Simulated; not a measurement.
# Ru3U, r2SCAN: a self-consistent calculation at fixed positions

Program: an electronic-structure code (development build), plane waves with its own PAW datasets. The cell matches entry 1538274 of the Crystallography Open Database, at 1.026 times its volume per atom.

## Input

Lengths are in Å, energies in eV and positions fractional. Keys for the starting density, mixing and convergence are left out.

```yaml
crystal:
  lattice:
    - [4.02232524, 0.0, 0.0]
    - [0.0, 4.02232524, 0.0]
    - [0.0, 0.0, 4.02232524]
  atoms:
    - { symbol: Ru, position: [0.0, 0.5, 0.5], spin: 2.0 }
    - { symbol: Ru, position: [0.5, 0.0, 0.5], spin: 2.0 }
    - { symbol: Ru, position: [0.5, 0.5, 0.0], spin: 2.0 }
    - { symbol: U, position: [0.0, 0.0, 0.0], spin: 2.0 }
kpoints:
  mp_grid: { grid: [5, 5, 5], shift: [0.5, 0.5, 0.5] }
magnetization:
  spin_polarized: true
scf:
  occupations: { method: methfessel_paxton, width: 0.0327 }
hamiltonian:
  pseudopotentials: { kind: paw }
  xc: r2scan
basis:
  ecutwfc: 500
```

## Result

- Free energy: -31772.4662 eV per cell, -7943.1166 eV per atom (its zero depends on the PAW datasets)
- Energy extrapolated to zero smearing: -31772.4662 eV per cell
- Valence electrons: 62
- k-points at the start of the run: 10
- Spin: collinear
- Total spin moment of the cell: about 0.1 μB

Electrons near each atom are the smooth valence density's integral over a sphere (radii in Å: Ru 1.40, U 1.40). The spheres may overlap, only waves up to 11 Å⁻¹ are summed, and the values aren't ionic charges. The spin moments are the program's own, from other spheres that don't overlap.

| Atom | Electrons | Spin moment, μB |
|---|---|---|
| Ru 1 | 15.31 | 0.08 |
| Ru 2 | 15.31 | 0.08 |
| Ru 3 | 15.31 | 0.08 |
| U 4 | 11.19 | -0.10 |

Long-wave Fourier components of the smooth valence density, as the integral over the cell of the density times exp(-iG·r), in electrons:

| h k l | d, Å | Re | Im |
|---|---|---|---|
| 0 0 1 | 4.022 | -3.89 | 0.00 |
| 0 1 0 | 4.022 | -3.89 | 0.00 |
| 1 0 0 | 4.022 | -3.89 | 0.00 |
| 0 1 1 | 2.844 | -4.31 | 0.00 |
| 0 1 -1 | 2.844 | -4.31 | 0.00 |
| 1 0 1 | 2.844 | -4.31 | 0.00 |
| 1 0 -1 | 2.844 | -4.31 | 0.00 |
| 1 1 0 | 2.844 | -4.31 | 0.00 |
| 1 -1 0 | 2.844 | -4.31 | 0.00 |
| 1 1 1 | 2.322 | 24.6 | 0.00 |
| 1 1 -1 | 2.322 | 24.6 | 0.00 |
| 1 -1 1 | 2.322 | 24.6 | 0.00 |
| 1 -1 -1 | 2.322 | 24.6 | 0.00 |
| 0 0 2 | 2.011 | 19.2 | 0.00 |

This state isn't known to be the ground state. An open f shell has many self-consistent states, and a run often ends in a higher one.
